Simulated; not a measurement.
# I2Ag2, r2SCAN50: a self-consistent calculation at fixed positions

Program: an electronic-structure code (development build), plane waves with its own PAW datasets. The cell matches entry 1509387 of the Crystallography Open Database, at 1.009 times its volume per atom.

## Input

Lengths are in Å, energies in eV and positions fractional. Keys for the starting density, mixing and convergence are left out.

```yaml
crystal:
  lattice:
    - [4.59303, 0.0, 0.0]
    - [0.0, 4.59303, 0.0]
    - [0.0, 0.0, 6.01707]
  atoms:
    - { symbol: I, position: [0.5, 0.0, 0.3] }
    - { symbol: I, position: [0.0, 0.5, 0.7] }
    - { symbol: Ag, position: [0.0, 0.0, 0.0] }
    - { symbol: Ag, position: [0.5, 0.5, 0.0] }
kpoints:
  mp_grid: { grid: [3, 3, 2], shift: [0, 0, 0] }
magnetization:
  spin_polarized: false
scf:
  occupations: { method: fermi_dirac }
hamiltonian:
  pseudopotentials: { kind: paw }
  xc: r2scan50
basis:
  ecutwfc: 500
```

## Result

The hybrid ran on the mesh above. Its free energy and density were then corrected to a 4×4×3 mesh, by adding the change that an r2SCAN run showed between the two meshes.

- Free energy: -30264.3531 eV per cell, -7566.0883 eV per atom (its zero depends on the PAW datasets)
- Valence electrons: 72
- k-points at the start of the run: 6
- Spin: not polarised

Electrons near each atom are the smooth valence density's integral over a sphere (radii in Å: I 1.40, Ag 1.40). The spheres may overlap, only waves up to 11 Å⁻¹ are summed, and the values aren't ionic charges.

| Atom | Electrons |
|---|---|
| I 1 | 15.10 |
| I 2 | 15.10 |
| Ag 3 | 17.96 |
| Ag 4 | 17.96 |

Long-wave Fourier components of the smooth valence density, as the integral over the cell of the density times exp(-iG·r), in electrons:

| h k l | d, Å | Re | Im |
|---|---|---|---|
| 0 0 1 | 6.017 | 24.8 | 0.00 |
| 0 1 1 | 3.651 | 0.00 | -22.3 |
| 0 1 -1 | 3.651 | 0.00 | 22.3 |
| 1 0 1 | 3.651 | 0.00 | 22.3 |
| 1 0 -1 | 3.651 | 0.00 | -22.3 |
| 1 1 0 | 3.248 | 5.21 | 0.00 |
| 1 -1 0 | 3.248 | 5.21 | 0.00 |
| 0 0 2 | 3.009 | 9.01 | 0.00 |
| 1 1 1 | 2.858 | 30.5 | 0.00 |
| 1 1 -1 | 2.858 | 30.5 | 0.00 |
| 1 -1 1 | 2.858 | 30.5 | 0.00 |
| 1 -1 -1 | 2.858 | 30.5 | 0.00 |
| 0 1 2 | 2.517 | 0.00 | 9.92 |
| 0 1 -2 | 2.517 | 0.00 | -9.92 |

This state isn't known to be the ground state.
